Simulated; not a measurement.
# KBa2IrO6, a composed functional: a self-consistent calculation at fixed positions

Program: an electronic-structure code (development build), plane waves with its own PAW datasets. The cell is a known structure type with other elements put in, at an estimated volume. It was generated, and needn't be a real material.

## Input

Lengths are in Å, energies in eV and positions fractional. Keys for the starting density, mixing and convergence are left out.

```yaml
crystal:
  lattice:
    - [0.0, 4.271684, 4.271684]
    - [4.271684, 0.0, 4.271684]
    - [4.271684, 4.271684, 0.0]
  atoms:
    - { symbol: K, position: [0.5, 0.5, 0.5] }
    - { symbol: Ba, position: [0.25, 0.25, 0.25] }
    - { symbol: Ba, position: [0.75, 0.75, 0.75] }
    - { symbol: Ir, position: [0.0, 0.0, 0.0] }
    - { symbol: O, position: [0.776, 0.224, 0.224] }
    - { symbol: O, position: [0.224, 0.776, 0.224] }
    - { symbol: O, position: [0.224, 0.776, 0.776] }
    - { symbol: O, position: [0.776, 0.224, 0.776] }
    - { symbol: O, position: [0.224, 0.224, 0.776] }
    - { symbol: O, position: [0.776, 0.776, 0.224] }
kpoints:
  mp_grid: { grid: [2, 2, 2], shift: [0, 0, 0] }
magnetization:
  spin_polarized: false
scf:
  occupations: { method: fermi_dirac }
hamiltonian:
  pseudopotentials: { kind: paw }
  xc:
    exchange: pbe
    correlation: pbe
    exx: { coeff: 0.314, omega: 0.231 }
basis:
  ecutwfc: 420
```

## Result

The hybrid ran on the mesh above. Its free energy and density were then corrected to a 4×4×4 mesh, by adding the change that a PBE run showed between the two meshes.

- Free energy: -28789.5359 eV per cell, -2878.9536 eV per atom (its zero depends on the PAW datasets)
- Valence electrons: 82
- k-points at the start of the run: 3
- Spin: not polarised

Electrons near each atom are the smooth valence density's integral over a sphere (radii in Å: K 1.40, Ba 1.40, Ir 1.40, O 0.95). The spheres may overlap, only waves up to 11 Å⁻¹ are summed, and the values aren't ionic charges.

| Atom | Electrons |
|---|---|
| K 1 | 8.18 |
| Ba 2 | 7.28 |
| Ba 3 | 7.28 |
| Ir 4 | 16.96 |
| O 5 | 5.69 |
| O 6 | 5.69 |
| O 7 | 5.69 |
| O 8 | 5.69 |
| O 9 | 5.69 |
| O 10 | 5.69 |

Long-wave Fourier components of the smooth valence density, as its integral over the cell times exp(-iG·r), in electrons:

| h k l | d, Å | Re | Im |
|---|---|---|---|
| 0 0 1 | 4.933 | 11.6 | 0.00 |
| 0 1 0 | 4.933 | 11.6 | 0.00 |
| 1 0 0 | 4.933 | 11.6 | 0.00 |
| 1 1 1 | 4.933 | 11.6 | 0.00 |
| 0 1 1 | 4.272 | 19.1 | 0.00 |
| 1 0 1 | 4.272 | 19.1 | 0.00 |
| 1 1 0 | 4.272 | 19.1 | 0.00 |
| 0 1 -1 | 3.021 | 13.5 | 0.00 |
| 1 0 -1 | 3.021 | 13.5 | 0.00 |
| 1 1 2 | 3.021 | 13.5 | 0.00 |
| 1 2 1 | 3.021 | 13.5 | 0.00 |
| 1 -1 0 | 3.021 | 13.5 | 0.00 |
| 2 1 1 | 3.021 | 13.5 | 0.00 |
| 0 1 2 | 2.576 | 2.57 | 0.00 |

This state isn't known to be the ground state.
